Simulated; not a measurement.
# B3N6NaCa4, a composed functional: a self-consistent calculation at fixed positions

Program: an electronic-structure code (development build), plane waves with its own PAW datasets. The cell is a known structure type with other elements put in, at an estimated volume. It was generated, and needn't be a real material.

## Input

Lengths are in Å, energies in eV and positions fractional. Keys for the starting density, mixing and convergence are left out.

```yaml
crystal:
  lattice:
    - [-3.679568, 3.679568, 3.679568]
    - [3.679568, -3.679568, 3.679568]
    - [3.679568, 3.679568, -3.679568]
  atoms:
    - { symbol: B, position: [0.0, 0.5, 0.5] }
    - { symbol: B, position: [0.5, 0.0, 0.5] }
    - { symbol: B, position: [0.5, 0.5, 0.0] }
    - { symbol: "N", position: [0.0, 0.325, 0.325] }
    - { symbol: "N", position: [0.325, 0.0, 0.325] }
    - { symbol: "N", position: [0.0, 0.675, 0.675] }
    - { symbol: "N", position: [0.675, 0.0, 0.675] }
    - { symbol: "N", position: [0.325, 0.325, 0.0] }
    - { symbol: "N", position: [0.675, 0.675, 0.0] }
    - { symbol: Na, position: [0.0, 0.0, 0.0] }
    - { symbol: Ca, position: [0.5, 0.5, 0.5] }
    - { symbol: Ca, position: [0.5, 0.0, 0.0] }
    - { symbol: Ca, position: [0.0, 0.0, 0.5] }
    - { symbol: Ca, position: [0.0, 0.5, 0.0] }
kpoints:
  mp_grid: { grid: [4, 4, 4], shift: [0.0, 0.0, 0.0] }
magnetization:
  spin_polarized: false
scf:
  occupations: { method: fermi_dirac }
  lower_state_search: "off"
hamiltonian:
  pseudopotentials: { kind: paw }
  xc: { exchange: { rpbe: 0.52, pbe: 0.48 }, correlation: vwn5 }
basis:
  ecutwfc: 420
```

## Result

- Free energy: -11708.1977 eV per cell, -836.2998 eV per atom (its zero depends on the PAW datasets)
- Energy extrapolated to zero smearing: -11708.1977 eV per cell
- Valence electrons: 88
- k-points at the start of the run: 8
- Spin: not polarised

Electrons near each atom are the smooth valence density's integral over a sphere (radii in Å: B 1.15, N 1.02, Na 1.40, Ca 1.40). The spheres may overlap, only waves up to 11 Å⁻¹ are summed, and the values aren't ionic charges.

| Atom | Electrons |
|---|---|
| B 1 | 4.86 |
| B 2 | 4.86 |
| B 3 | 4.86 |
| N 4 | 5.20 |
| N 5 | 5.20 |
| N 6 | 5.20 |
| N 7 | 5.20 |
| N 8 | 5.20 |
| N 9 | 5.20 |
| Na 10 | 8.59 |
| Ca 11 | 8.40 |
| Ca 12 | 8.40 |
| Ca 13 | 8.40 |
| Ca 14 | 8.40 |

Long-wave Fourier components of the smooth valence density, as its integral over the cell times exp(-iG·r), in electrons:

| h k l | d, Å | Re | Im |
|---|---|---|---|
| 0 0 1 | 5.204 | 6.68 | 0.00 |
| 0 1 0 | 5.204 | 6.68 | 0.00 |
| 0 1 -1 | 5.204 | 6.68 | 0.00 |
| 1 0 0 | 5.204 | 6.68 | 0.00 |
| 1 0 -1 | 5.204 | 6.68 | 0.00 |
| 1 -1 0 | 5.204 | 6.68 | 0.00 |
| 1 1 -1 | 3.680 | -2.22 | 0.00 |
| 1 -1 1 | 3.680 | -2.22 | 0.00 |
| 1 -1 -1 | 3.680 | -2.22 | 0.00 |
| 0 1 1 | 3.004 | -5.49 | 0.00 |
| 0 1 -2 | 3.004 | -5.49 | 0.00 |
| 0 2 -1 | 3.004 | -5.49 | 0.00 |
| 1 0 1 | 3.004 | -5.49 | 0.00 |
| 1 0 -2 | 3.004 | -5.49 | 0.00 |

This state isn't known to be the ground state.
